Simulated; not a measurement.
# Pd2Co2O4, r2SCAN: a self-consistent calculation at fixed positions

Program: an electronic-structure code (development build), plane waves with its own PAW datasets. The cell matches entry 4515175 of the Crystallography Open Database, at 0.994 times its volume per atom.

## Input

Lengths are in Å, energies in eV and positions fractional. Keys for the starting density, mixing and convergence are left out.

```yaml
crystal:
  lattice:
    - [0.0, 1.63949528, 11.89775947]
    - [2.83969175, 0.0, 0.0]
    - [0.0, -1.63949528, 5.94887973]
  atoms:
    - { symbol: Pd, position: [0.0, 0.0, 0.0], spin: 1.0 }
    - { symbol: Pd, position: [0.5, 0.5, 0.0], spin: 1.0 }
    - { symbol: Co, position: [0.0, 0.5, 0.5], spin: 3.0 }
    - { symbol: Co, position: [0.5, 0.0, 0.5], spin: 3.0 }
    - { symbol: O, position: [0.11215, 0.0, 0.11215] }
    - { symbol: O, position: [0.61215, 0.5, 0.11215] }
    - { symbol: O, position: [0.38785, 0.5, 0.88785] }
    - { symbol: O, position: [0.88785, 0.0, 0.88785] }
kpoints:
  mp_grid: { grid: [4, 6, 7], shift: [0.5, 0.5, 0.5] }
magnetization:
  spin_polarized: true
scf:
  occupations: { method: methfessel_paxton, width: 0.2219 }
hamiltonian:
  pseudopotentials: { kind: paw }
  xc: r2scan
basis:
  ecutwfc: 500
```

## Result

- Free energy: -26507.0317 eV per cell, -3313.3790 eV per atom (its zero depends on the PAW datasets)
- Energy extrapolated to zero smearing: -26507.0297 eV per cell
- Valence electrons: 94
- k-points at the start of the run: 42
- Spin: collinear
- Total spin moment of the cell: about 0.1 μB

Electrons near each atom are the smooth valence density's integral over a sphere (radii in Å: Pd 1.40, Co 1.39, O 0.95). The spheres may overlap, only waves up to 11 Å⁻¹ are summed, and the values aren't ionic charges. The spin moments are the program's own, from other spheres that don't overlap.

| Atom | Electrons | Spin moment, μB |
|---|---|---|
| Pd 1 | 17.42 | 0.03 |
| Pd 2 | 17.42 | 0.03 |
| Co 3 | 17.92 | 0.00 |
| Co 4 | 17.92 | 0.00 |
| O 5 | 5.77 | 0.00 |
| O 6 | 5.77 | 0.00 |
| O 7 | 5.77 | 0.00 |
| O 8 | 5.77 | 0.00 |

Long-wave Fourier components of the smooth valence density, as its integral over the cell times exp(-iG·r), in electrons:

| h k l | d, Å | Re | Im |
|---|---|---|---|
| 2 0 1 | 5.949 | -10.6 | 0.00 |
| 4 0 2 | 2.974 | 39.9 | 0.00 |
| 1 1 0 | 2.436 | 8.28 | 0.00 |
| 1 -1 0 | 2.436 | 8.28 | 0.00 |
| 0 0 1 | 2.436 | 8.26 | 0.00 |
| 1 1 1 | 2.371 | 42.6 | 0.00 |
| 1 -1 1 | 2.371 | 42.6 | 0.00 |
| 2 0 0 | 2.371 | 42.6 | 0.00 |
| 3 1 1 | 2.154 | 24.2 | 0.00 |
| 3 -1 1 | 2.154 | 24.2 | 0.00 |
| 2 0 2 | 2.154 | 24.2 | 0.00 |
| 3 1 2 | 2.025 | -15.5 | 0.00 |
| 3 -1 2 | 2.025 | -15.5 | 0.00 |
| 4 0 1 | 2.025 | -15.5 | 0.00 |

This state isn't known to be the ground state.
